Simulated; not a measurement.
# Mo2C3Er2, PBE +U: a self-consistent calculation at fixed positions

Program: an electronic-structure code (development build), plane waves with its own PAW datasets. The cell matches entry 1521829 of the Crystallography Open Database, at 1.038 times its volume per atom.

## Input

Lengths are in Å, energies in eV and positions fractional. Keys for the starting density, mixing and convergence are left out.

```yaml
crystal:
  lattice:
    - [5.85232919, 1.67524759, 0.0]
    - [5.85232919, -1.67524759, 0.0]
    - [2.07167087, 0.0, -5.3190326]
  atoms:
    - { symbol: Mo, position: [0.1516, 0.1516, 0.6722] }
    - { symbol: Mo, position: [0.8484, 0.8484, 0.3278] }
    - { symbol: C, position: [0.0, 0.0, 0.0] }
    - { symbol: Er, position: [0.3896, 0.3896, 0.8278] }
    - { symbol: Er, position: [0.6104, 0.6104, 0.1722] }
    - { symbol: C, position: [0.7511, 0.7511, 0.7382] }
    - { symbol: C, position: [0.2489, 0.2489, 0.2618] }
kpoints:
  mp_grid: { grid: [6, 6, 4], shift: [0.5, 0.5, 0.0] }
magnetization:
  spin_polarized: true
scf:
  occupations: { method: gaussian, width: 0.0823 }
hamiltonian:
  pseudopotentials: { kind: paw }
  xc: pbe
  hubbard:
    projectors: all-electron-ortho-atomic
    sites: [{ species: Er, l: f, u_eff: 2.29 }]
basis:
  ecutwfc: 420
```

## Result

- Free energy: -34840.5515 eV per cell, -4977.2216 eV per atom (its zero depends on the PAW datasets)
- Energy extrapolated to zero smearing: -34840.5460 eV per cell
- Valence electrons: 84
- k-points at the start of the run: 72 (the crystal's symmetry wasn't imposed)
- Spin: collinear
- Total spin moment of the cell: about 5.8 μB

Electrons near each atom are the smooth valence density's integral over a sphere (radii in Å: Mo 1.40, C 1.06, Er 1.40). The spheres may overlap, only waves up to 11 Å⁻¹ are summed, and the values aren't ionic charges. The spin moments are the program's own, from other spheres that don't overlap.

| Atom | Electrons | Spin moment, μB |
|---|---|---|
| Mo 1 | 12.89 | -0.02 |
| Mo 2 | 12.89 | -0.02 |
| C 3 | 3.87 | 0.00 |
| Er 4 | 20.01 | 2.90 |
| Er 5 | 20.01 | 2.90 |
| C 6 | 3.84 | 0.00 |
| C 7 | 3.84 | 0.00 |

Long-wave Fourier components of the smooth valence density, as its integral over the cell times exp(-iG·r), in electrons:

| h k l | d, Å | Re | Im |
|---|---|---|---|
| 1 1 0 | 5.453 | -4.08 | 0.00 |
| 0 0 1 | 5.319 | 9.96 | 0.00 |
| 1 1 1 | 4.770 | -3.32 | 0.00 |
| 1 1 -1 | 3.262 | 20.6 | 0.00 |
| 0 1 0 | 3.203 | -10.9 | 0.00 |
| 1 0 0 | 3.203 | -10.9 | 0.00 |
| 2 2 1 | 2.889 | -21.7 | 0.00 |
| 0 1 1 | 2.883 | 9.99 | 0.00 |
| 1 0 1 | 2.883 | 9.99 | 0.00 |
| 1 1 2 | 2.829 | -27.2 | 0.00 |
| 2 2 0 | 2.727 | -29.5 | 0.00 |
| 0 0 2 | 2.659 | -24.2 | 0.00 |
| 0 1 -1 | 2.623 | -31.2 | 0.00 |
| 1 0 -1 | 2.623 | -31.2 | 0.00 |

This state isn't known to be the ground state. An open f shell has many self-consistent states, and a run often ends in a higher one.
